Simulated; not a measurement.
# Zr4Cd2As4, PBE: a self-consistent calculation at fixed positions

Program: an electronic-structure code (development build), plane waves with its own PAW datasets. The cell is a known structure type with other elements put in, then strained and with its atoms displaced. It was generated, and needn't be a real material.

## Input

Lengths are in Å, energies in eV and positions fractional. Keys for the starting density, mixing and convergence are left out.

```yaml
crystal:
  lattice:
    - [4.107015, -0.003932, -0.006321]
    - [2.060982, -7.782476, 0.016075]
    - [0.010789, 0.01727, -6.973492]
  atoms:
    - { symbol: Zr, position: [0.263725, 0.40755, 0.383141] }
    - { symbol: Zr, position: [0.699566, 0.605663, 0.879094] }
    - { symbol: Zr, position: [0.501062, 0.071126, 0.750657] }
    - { symbol: Zr, position: [0.501782, 0.942956, 0.257365] }
    - { symbol: Cd, position: [0.074978, 0.835346, 0.551809] }
    - { symbol: Cd, position: [0.933534, 0.203537, 0.066025] }
    - { symbol: As, position: [0.113701, 0.877441, 0.92617] }
    - { symbol: As, position: [0.920932, 0.106743, 0.421209] }
    - { symbol: As, position: [0.355508, 0.374907, 0.021352] }
    - { symbol: As, position: [0.692847, 0.654745, 0.509948] }
kpoints:
  mp_grid: { grid: [5, 3, 3], shift: [0.5, 0.5, 0.5] }
magnetization:
  spin_polarized: false
scf:
  occupations: { method: fermi_dirac }
  lower_state_search: "off"
hamiltonian:
  pseudopotentials: { kind: paw }
  xc: pbe
basis:
  ecutwfc: 420
```

## Result

- Free energy: -52669.5745 eV per cell, -5266.9575 eV per atom (its zero depends on the PAW datasets)
- Energy extrapolated to zero smearing: -52669.4182 eV per cell
- Valence electrons: 148
- k-points at the start of the run: 23
- Spin: not polarised

Electrons near each atom are the smooth valence density's integral over a sphere (radii in Å: Zr 1.40, Cd 1.40, As 1.40). The spheres may overlap, only waves up to 11 Å⁻¹ are summed, and the values aren't ionic charges.

| Atom | Electrons |
|---|---|
| Zr 1 | 9.93 |
| Zr 2 | 9.93 |
| Zr 3 | 9.96 |
| Zr 4 | 10.08 |
| Cd 5 | 19.26 |
| Cd 6 | 19.09 |
| As 7 | 14.22 |
| As 8 | 14.46 |
| As 9 | 14.40 |
| As 10 | 14.37 |

Long-wave Fourier components of the smooth valence density, as its integral over the cell times exp(-iG·r), in electrons:

| h k l | d, Å | Re | Im |
|---|---|---|---|
| 0 1 0 | 7.780 | 20.4 | 0.74 |
| 0 0 1 | 6.973 | -1.10 | -2.70 |
| 0 1 -1 | 5.206 | 15.1 | -26.8 |
| 0 1 1 | 5.180 | -27.3 | -25.3 |
| 1 1 0 | 3.973 | 18.0 | -2.59 |
| 1 0 0 | 3.969 | 17.5 | -1.35 |
| 0 2 0 | 3.890 | -6.33 | 4.86 |
| 0 0 2 | 3.487 | 43.0 | 8.41 |
| 1 0 1 | 3.456 | -5.53 | -11.1 |
| 1 1 1 | 3.454 | 0.35 | -3.93 |
| 1 1 -1 | 3.449 | 6.34 | -5.02 |
| 1 0 -1 | 3.443 | -4.25 | -6.06 |
| 0 2 -1 | 3.405 | -6.73 | 11.2 |
| 0 2 1 | 3.390 | -0.31 | 10.8 |

This state isn't known to be the ground state.
